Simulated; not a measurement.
# Au4Si4, PBE: a self-consistent calculation at fixed positions

Program: an electronic-structure code (development build), plane waves with its own PAW datasets. The cell is disordered. It was generated, and needn't be a real material.

## Input

Lengths are in Å, energies in eV and positions fractional. Keys for the starting density, mixing and convergence are left out.

```yaml
crystal:
  lattice:
    - [4.357215, 0.888153, -0.960122]
    - [0.219347, 5.778532, -0.585237]
    - [0.476357, 0.402285, 5.75232]
  atoms:
    - { symbol: Au, position: [0.077845, 0.862155, 0.15819] }
    - { symbol: Au, position: [0.208999, 0.911553, 0.700799] }
    - { symbol: Au, position: [0.68968, 0.291944, 0.721802] }
    - { symbol: Au, position: [0.731038, 0.726488, 0.47844] }
    - { symbol: Si, position: [0.144241, 0.499791, 0.853668] }
    - { symbol: Si, position: [0.083412, 0.380011, 0.253603] }
    - { symbol: Si, position: [0.490493, 0.092105, 0.065773] }
    - { symbol: Si, position: [0.621835, 0.649543, 0.023992] }
kpoints:
  mp_grid: { grid: [4, 3, 3], shift: [0.0, 0.0, 0.0] }
magnetization:
  spin_polarized: false
scf:
  occupations: { method: fermi_dirac, width: 0.0164 }
  lower_state_search: "off"
hamiltonian:
  pseudopotentials: { kind: paw }
  xc: pbe
basis:
  ecutwfc: 420
```

## Result

- Free energy: -55137.5475 eV per cell, -6892.1934 eV per atom (its zero depends on the PAW datasets)
- Energy extrapolated to zero smearing: -55137.5449 eV per cell
- Valence electrons: 92
- k-points at the start of the run: 19
- Spin: not polarised

Electrons near each atom are the smooth valence density's integral over a sphere (radii in Å: Au 1.40, Si 1.40). The spheres may overlap, only waves up to 11 Å⁻¹ are summed, and the values aren't ionic charges.

| Atom | Electrons |
|---|---|
| Au 1 | 17.93 |
| Au 2 | 17.88 |
| Au 3 | 17.83 |
| Au 4 | 17.84 |
| Si 5 | 3.39 |
| Si 6 | 3.16 |
| Si 7 | 3.30 |
| Si 8 | 3.47 |

Long-wave Fourier components of the smooth valence density, as its integral over the cell times exp(-iG·r), in electrons:

| h k l | d, Å | Re | Im |
|---|---|---|---|
| 0 0 1 | 5.746 | -8.37 | 13.8 |
| 0 1 0 | 5.625 | 13.8 | 20.3 |
| 1 0 0 | 4.374 | 9.15 | 5.86 |
| 0 1 1 | 4.023 | 19.3 | -7.51 |
| 0 1 -1 | 4.016 | -12.6 | -7.24 |
| 1 1 0 | 3.967 | 19.1 | -6.53 |
| 1 0 -1 | 3.689 | 9.04 | -3.56 |
| 1 1 -1 | 3.433 | 2.59 | -6.12 |
| 1 0 1 | 3.304 | 2.86 | -24.3 |
| 1 1 1 | 3.119 | 20.3 | 21.1 |
| 1 -1 0 | 3.098 | 0.62 | -29.3 |
| 0 0 2 | 2.873 | -13.0 | -17.6 |
| 1 -1 -1 | 2.825 | -14.8 | 14.2 |
| 0 2 0 | 2.813 | -15.9 | 22.4 |

This state isn't known to be the ground state.
